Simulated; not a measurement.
# PbTiF6, PBE +U: a self-consistent calculation at fixed positions

Program: an electronic-structure code (development build), plane waves with its own PAW datasets. The cell is a known structure type with other elements put in, at an estimated volume. It was generated, and needn't be a real material.

## Input

Lengths are in Å, energies in eV and positions fractional. Keys for the starting density, mixing and convergence are left out.

```yaml
crystal:
  lattice:
    - [2.620364, 4.538602, 0.0]
    - [-2.620364, 4.538602, 0.0]
    - [0.0, -3.025731, 4.694194]
  atoms:
    - { symbol: Pb, position: [0.5, 0.5, 0.5] }
    - { symbol: Ti, position: [0.0, 0.0, 0.0], spin: 1.0 }
    - { symbol: F, position: [0.239, 0.619, 0.76] }
    - { symbol: F, position: [0.902, 0.239, 0.76] }
    - { symbol: F, position: [0.619, 0.902, 0.76] }
    - { symbol: F, position: [0.761, 0.381, 0.24] }
    - { symbol: F, position: [0.098, 0.761, 0.24] }
    - { symbol: F, position: [0.381, 0.098, 0.24] }
kpoints:
  mp_grid: { grid: [4, 4, 4], shift: [0.0, 0.0, 0.5] }
magnetization:
  spin_polarized: true
scf:
  occupations: { method: fermi_dirac }
hamiltonian:
  pseudopotentials: { kind: paw }
  xc: pbe
  hubbard:
    sites: [{ species: Ti, l: d, u_eff: 6.27 }]
    projectors: all-electron-ortho-atomic
basis:
  ecutwfc: 420
```

## Result

- Free energy: -19256.5955 eV per cell, -2407.0744 eV per atom (its zero depends on the PAW datasets)
- Energy extrapolated to zero smearing: -19256.5458 eV per cell
- Valence electrons: 68
- k-points at the start of the run: 32 (the crystal's symmetry wasn't imposed)
- Spin: collinear
- Total spin moment of the cell: about 0.7 μB

Electrons near each atom are the smooth valence density's integral over a sphere (radii in Å: Pb 1.40, Ti 1.40, F 0.96). The spheres may overlap, only waves up to 11 Å⁻¹ are summed, and the values aren't ionic charges. The spin moments are the program's own, from other spheres that don't overlap.

| Atom | Electrons | Spin moment, μB |
|---|---|---|
| Pb 1 | 12.18 | -0.05 |
| Ti 2 | 11.38 | 0.70 |
| F 3 | 6.75 | -0.03 |
| F 4 | 6.76 | -0.03 |
| F 5 | 6.75 | -0.03 |
| F 6 | 6.75 | -0.03 |
| F 7 | 6.76 | -0.03 |
| F 8 | 6.75 | -0.03 |

Eigenvalues of the Hubbard occupation matrices (spin up; spin down):

- Ti 2 3d: 0.07 0.07 0.17 0.18 0.97; 0.06 0.07 0.07 0.17 0.17

Long-wave Fourier components of the smooth valence density, as its integral over the cell times exp(-iG·r), in electrons:

| h k l | d, Å | Re | Im |
|---|---|---|---|
| 0 0 1 | 4.694 | 1.33 | 0.00 |
| 0 1 0 | 4.320 | 0.90 | 0.00 |
| 1 0 0 | 4.320 | 0.90 | 0.00 |
| 1 1 -1 | 4.320 | 0.94 | 0.00 |
| 1 1 0 | 3.815 | 20.5 | 0.00 |
| 0 1 -1 | 3.815 | 20.5 | 0.00 |
| 1 0 -1 | 3.815 | 20.6 | 0.00 |
| 0 1 1 | 2.782 | 11.0 | 0.00 |
| 1 0 1 | 2.782 | 10.9 | 0.00 |
| 1 1 -2 | 2.782 | 11.1 | 0.00 |
| 1 -1 0 | 2.620 | -1.91 | 0.00 |
| 1 2 -1 | 2.620 | -1.88 | 0.00 |
| 2 1 -1 | 2.620 | -1.85 | 0.00 |
| 1 1 1 | 2.393 | -1.06 | 0.00 |

This state isn't known to be the ground state.
